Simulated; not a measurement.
# La4Pb2Zn10, PBE: a self-consistent calculation at fixed positions

Program: an electronic-structure code (development build), plane waves with its own PAW datasets. The cell is a known structure type with other elements put in, then strained and with its atoms displaced. It was generated, and needn't be a real material.

## Input

Lengths are in Å, energies in eV and positions fractional. Keys for the starting density, mixing and convergence are left out.

```yaml
crystal:
  lattice:
    - [4.508388, 0.022726, 0.104759]
    - [2.212027, -8.432292, 0.060695]
    - [-0.212559, 0.009093, -8.931471]
  atoms:
    - { symbol: La, position: [0.74319, 0.406383, 0.747841] }
    - { symbol: La, position: [0.255265, 0.588708, 0.278273] }
    - { symbol: La, position: [0.942794, 0.011661, 0.01073] }
    - { symbol: La, position: [0.001892, 0.041605, 0.501022] }
    - { symbol: Pb, position: [0.459323, 0.122979, 0.781587] }
    - { symbol: Pb, position: [0.53126, 0.909927, 0.222085] }
    - { symbol: Zn, position: [0.183209, 0.661875, 0.883602] }
    - { symbol: Zn, position: [0.817401, 0.320582, 0.330826] }
    - { symbol: Zn, position: [0.779703, 0.346449, 0.109175] }
    - { symbol: Zn, position: [0.23615, 0.584309, 0.617703] }
    - { symbol: Zn, position: [0.325845, 0.317641, 0.008335] }
    - { symbol: Zn, position: [0.662955, 0.67565, 0.448963] }
    - { symbol: Zn, position: [0.657697, 0.713877, 0.030823] }
    - { symbol: Zn, position: [0.355143, 0.31667, 0.517318] }
    - { symbol: Zn, position: [0.655911, 0.791979, 0.788912] }
    - { symbol: Zn, position: [0.434408, 0.245367, 0.262671] }
kpoints:
  mp_grid: { grid: [4, 2, 2], shift: [0.5, 0.0, 0.0] }
magnetization:
  spin_polarized: false
scf:
  occupations: { method: fermi_dirac }
  lower_state_search: "off"
hamiltonian:
  pseudopotentials: { kind: paw }
  xc: pbe
basis:
  ecutwfc: 420
```

## Result

- Free energy: -82002.8291 eV per cell, -5125.1768 eV per atom (its zero depends on the PAW datasets)
- Energy extrapolated to zero smearing: -82002.6901 eV per cell
- Valence electrons: 192
- k-points at the start of the run: 8
- Spin: not polarised

Electrons near each atom are the smooth valence density's integral over a sphere (radii in Å: La 1.40, Pb 1.40, Zn 1.40). The spheres may overlap, only waves up to 11 Å⁻¹ are summed, and the values aren't ionic charges.

| Atom | Electrons |
|---|---|
| La 1 | 8.31 |
| La 2 | 8.36 |
| La 3 | 8.36 |
| La 4 | 8.20 |
| Pb 5 | 12.33 |
| Pb 6 | 12.33 |
| Zn 7 | 11.36 |
| Zn 8 | 12.05 |
| Zn 9 | 11.93 |
| Zn 10 | 11.44 |
| Zn 11 | 11.54 |
| Zn 12 | 11.29 |
| Zn 13 | 11.56 |
| Zn 14 | 11.50 |
| Zn 15 | 11.32 |
| Zn 16 | 11.86 |

Long-wave Fourier components of the smooth valence density, as its integral over the cell times exp(-iG·r), in electrons:

| h k l | d, Å | Re | Im |
|---|---|---|---|
| 0 0 1 | 8.924 | 8.61 | -7.85 |
| 0 1 0 | 8.443 | -18.3 | -9.56 |
| 0 1 -1 | 6.141 | 24.2 | 5.55 |
| 0 1 1 | 6.126 | -8.06 | 5.60 |
| 0 0 2 | 4.462 | -1.84 | 5.65 |
| 1 0 0 | 4.363 | -32.8 | 5.90 |
| 1 1 0 | 4.341 | -11.6 | 10.9 |
| 0 2 0 | 4.222 | -34.0 | 1.43 |
| 1 0 -1 | 3.991 | -13.2 | 3.88 |
| 1 1 -1 | 3.976 | 7.41 | 4.01 |
| 0 1 -2 | 3.949 | -0.99 | 0.39 |
| 0 1 2 | 3.941 | -16.7 | 6.86 |
| 1 0 1 | 3.852 | 10.3 | 11.9 |
| 1 1 1 | 3.835 | -18.6 | -5.66 |

This state isn't known to be the ground state.
